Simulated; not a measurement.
# Ni4Th2, LDA with spin-orbit coupling: a self-consistent calculation at fixed positions

Program: an electronic-structure code (development build), plane waves with its own PAW datasets. The cell is a known structure type with other elements put in, at an estimated volume. It was generated, and needn't be a real material.

## Input

Lengths are in Å, energies in eV and positions fractional. Keys for the starting density, mixing and convergence are left out.

```yaml
crystal:
  lattice:
    - [0.0, 3.677437, 3.677437]
    - [3.677437, 0.0, 3.677437]
    - [3.677437, 3.677437, 0.0]
  atoms:
    - { symbol: Ni, position: [0.625, 0.625, 0.625] }
    - { symbol: Ni, position: [0.125, 0.625, 0.625] }
    - { symbol: Ni, position: [0.625, 0.625, 0.125] }
    - { symbol: Ni, position: [0.625, 0.125, 0.625] }
    - { symbol: Th, position: [0.0, 0.0, 0.0] }
    - { symbol: Th, position: [0.25, 0.25, 0.25] }
kpoints:
  mp_grid: { grid: [4, 4, 4], shift: [0.0, 0.0, 0.0] }
magnetization:
  noncollinear: true
  spin_orbit: true
scf:
  occupations: { method: fermi_dirac }
hamiltonian:
  pseudopotentials: { kind: paw_fr }
  xc: lda
basis:
  ecutwfc: 420
```

## Result

- Free energy: -48981.4033 eV per cell, -8163.5672 eV per atom (its zero depends on the PAW datasets)
- Energy extrapolated to zero smearing: -48981.3007 eV per cell
- Valence electrons: 96
- k-points at the start of the run: 8
- Spin: spinor wavefunctions, with every site's spin moment under 0.01 μB

Electrons near each atom are the smooth valence density's integral over a sphere (radii in Å: Ni 1.38, Th 1.40). The spheres may overlap, only waves up to 11 Å⁻¹ are summed, and the values aren't ionic charges.

| Atom | Electrons |
|---|---|
| Ni 1 | 17.74 |
| Ni 2 | 17.74 |
| Ni 3 | 17.74 |
| Ni 4 | 17.74 |
| Th 5 | 8.77 |
| Th 6 | 8.77 |

Long-wave Fourier components of the smooth valence density, as the integral over the cell of the density times exp(-iG·r), in electrons:

| h k l | d, Å | Re | Im |
|---|---|---|---|
| 1 1 1 | 4.246 | -15.4 | -15.4 |
| 0 0 1 | 4.246 | -15.4 | 15.4 |
| 0 1 0 | 4.246 | -15.4 | 15.4 |
| 1 0 0 | 4.246 | -15.4 | 15.4 |
| 0 1 -1 | 2.600 | 5.39 | 0.00 |
| 1 0 -1 | 2.600 | 5.39 | 0.00 |
| 1 1 2 | 2.600 | 5.39 | 0.00 |
| 1 2 1 | 2.600 | 5.39 | 0.00 |
| 1 -1 0 | 2.600 | 5.39 | 0.00 |
| 2 1 1 | 2.600 | 5.39 | 0.00 |
| 0 1 2 | 2.218 | 17.7 | 17.7 |
| 0 2 1 | 2.218 | 17.7 | 17.7 |
| 1 0 2 | 2.218 | 17.7 | 17.7 |
| 1 2 2 | 2.218 | 17.7 | -17.7 |

This state isn't known to be the ground state.
